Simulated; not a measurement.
# Ge2K2Re2, a composed functional: a self-consistent calculation at fixed positions

Program: an electronic-structure code (development build), plane waves with its own PAW datasets. The cell is a known structure type with other elements put in, at an estimated volume. It was generated, and needn't be a real material.

## Input

Lengths are in Å, energies in eV and positions fractional. Keys for the starting density, mixing and convergence are left out.

```yaml
crystal:
  lattice:
    - [4.503682, 0.0, 0.0]
    - [-2.251841, 3.900308, 0.0]
    - [0.0, 0.0, 9.756125]
  atoms:
    - { symbol: Ge, position: [0.3333, 0.6667, 0.25] }
    - { symbol: Ge, position: [0.6666, 0.3333, 0.75] }
    - { symbol: K, position: [0.0, 0.0, 0.0] }
    - { symbol: K, position: [0.0, 0.0, 0.5] }
    - { symbol: Re, position: [0.3333, 0.6667, 0.75] }
    - { symbol: Re, position: [0.6666, 0.3333, 0.25] }
kpoints:
  mp_grid: { grid: [5, 5, 2], shift: [0.0, 0.0, 0.0] }
magnetization:
  spin_polarized: false
scf:
  occupations: { method: fermi_dirac, width: 0.0598 }
  lower_state_search: "off"
hamiltonian:
  pseudopotentials: { kind: paw }
  xc: { exchange: pbe, correlation: pbe }
basis:
  ecutwfc: 420
```

## Result

- Free energy: -33394.9857 eV per cell, -5565.8309 eV per atom (its zero depends on the PAW datasets)
- Energy extrapolated to zero smearing: -33394.8896 eV per cell
- Valence electrons: 76
- k-points at the start of the run: 18
- Spin: not polarised

Electrons near each atom are the smooth valence density's integral over a sphere (radii in Å: Ge 1.40, K 1.40, Re 1.40). The spheres may overlap, only waves up to 11 Å⁻¹ are summed, and the values aren't ionic charges.

| Atom | Electrons |
|---|---|
| Ge 1 | 12.96 |
| Ge 2 | 12.96 |
| K 3 | 7.86 |
| K 4 | 7.86 |
| Re 5 | 13.38 |
| Re 6 | 13.38 |

Long-wave Fourier components of the smooth valence density, as its integral over the cell times exp(-iG·r), in electrons:

| h k l | d, Å | Re | Im |
|---|---|---|---|
| 0 0 2 | 4.878 | -33.4 | 0.00 |
| 0 1 0 | 3.900 | -9.04 | 0.00 |
| 1 0 0 | 3.900 | -9.06 | -0.01 |
| 1 -1 0 | 3.900 | -9.06 | -0.01 |
| 0 1 1 | 3.622 | 1.50 | 0.00 |
| 0 1 -1 | 3.622 | -1.50 | 0.00 |
| 1 0 1 | 3.622 | -1.50 | 0.00 |
| 1 0 -1 | 3.622 | 1.50 | 0.00 |
| 1 -1 1 | 3.622 | 1.50 | 0.00 |
| 1 -1 -1 | 3.622 | -1.50 | 0.00 |
| 0 1 2 | 3.046 | 28.3 | 0.00 |
| 0 1 -2 | 3.046 | 28.3 | 0.00 |
| 1 0 2 | 3.046 | 28.3 | 0.01 |
| 1 0 -2 | 3.046 | 28.3 | 0.01 |

This state isn't known to be the ground state.
